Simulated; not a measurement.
# O6Na2Hf2, a composed functional: a self-consistent calculation at fixed positions

Program: an electronic-structure code (development build), plane waves with its own PAW datasets. The cell is a known structure type with other elements put in, then strained and with its atoms displaced. It was generated, and needn't be a real material.

## Input

Lengths are in Å, energies in eV and positions fractional. Keys for the starting density, mixing and convergence are left out.

```yaml
crystal:
  lattice:
    - [2.683293, 4.572346, 0.077915]
    - [-2.674387, 4.567205, -0.005978]
    - [-2.596782, 1.560574, 5.146115]
  atoms:
    - { symbol: O, position: [0.428467, 0.775102, 0.295108] }
    - { symbol: O, position: [0.801453, 0.139476, 0.280082] }
    - { symbol: O, position: [0.040676, 0.511287, 0.297755] }
    - { symbol: O, position: [0.569178, 0.24094, 0.71227] }
    - { symbol: O, position: [0.18958, 0.846921, 0.714376] }
    - { symbol: O, position: [0.952162, 0.471785, 0.691361] }
    - { symbol: Na, position: [0.358723, 0.268811, 0.077843] }
    - { symbol: Na, position: [0.636255, 0.733417, 0.912466] }
    - { symbol: Hf, position: [0.151509, 0.679839, 0.488379] }
    - { symbol: Hf, position: [0.85349, 0.297375, 0.527291] }
kpoints:
  mp_grid: { grid: [4, 5, 4], shift: [0.5, 0.0, 0.5] }
magnetization:
  spin_polarized: false
scf:
  occupations: { method: methfessel_paxton, width: 0.0523 }
  lower_state_search: "off"
hamiltonian:
  pseudopotentials: { kind: paw }
  xc: { exchange: r2scan, correlation: pbe }
total_charge: -1
basis:
  ecutwfc: 500
```

## Result

- Free energy: -37851.1238 eV per cell, -3785.1124 eV per atom (its zero depends on the PAW datasets)
- Energy extrapolated to zero smearing: -37851.1225 eV per cell
- Valence electrons: 107
- k-points at the start of the run: 40
- Spin: not polarised

Electrons near each atom are the smooth valence density's integral over a sphere (radii in Å: O 0.95, Na 1.40, Hf 1.40). The spheres may overlap, only waves up to 11 Å⁻¹ are summed, and the values aren't ionic charges.

| Atom | Electrons |
|---|---|
| O 1 | 5.78 |
| O 2 | 5.83 |
| O 3 | 5.88 |
| O 4 | 5.86 |
| O 5 | 5.92 |
| O 6 | 5.98 |
| Na 7 | 8.49 |
| Na 8 | 8.41 |
| Hf 9 | 25.22 |
| Hf 10 | 25.44 |

Long-wave Fourier components of the smooth valence density, as its integral over the cell times exp(-iG·r), in electrons:

| h k l | d, Å | Re | Im |
|---|---|---|---|
| 0 0 1 | 5.174 | -39.0 | 2.42 |
| 1 0 0 | 4.474 | 19.6 | -0.27 |
| 0 1 1 | 4.403 | 15.9 | -0.69 |
| 1 1 0 | 4.365 | 16.0 | 0.99 |
| 0 1 0 | 4.002 | -19.0 | -1.40 |
| 1 1 1 | 3.965 | -23.3 | 1.34 |
| 1 0 -1 | 3.913 | -26.4 | -0.52 |
| 1 0 1 | 3.025 | -35.7 | 1.05 |
| 0 1 2 | 2.943 | -32.9 | 1.01 |
| 1 1 -1 | 2.935 | -31.9 | -2.43 |
| 1 -1 -1 | 2.678 | 34.2 | -1.66 |
| 2 1 0 | 2.650 | 32.5 | 1.16 |
| 1 2 1 | 2.646 | 31.6 | 1.12 |
| 0 1 -1 | 2.599 | 11.6 | 1.17 |

This state isn't known to be the ground state.
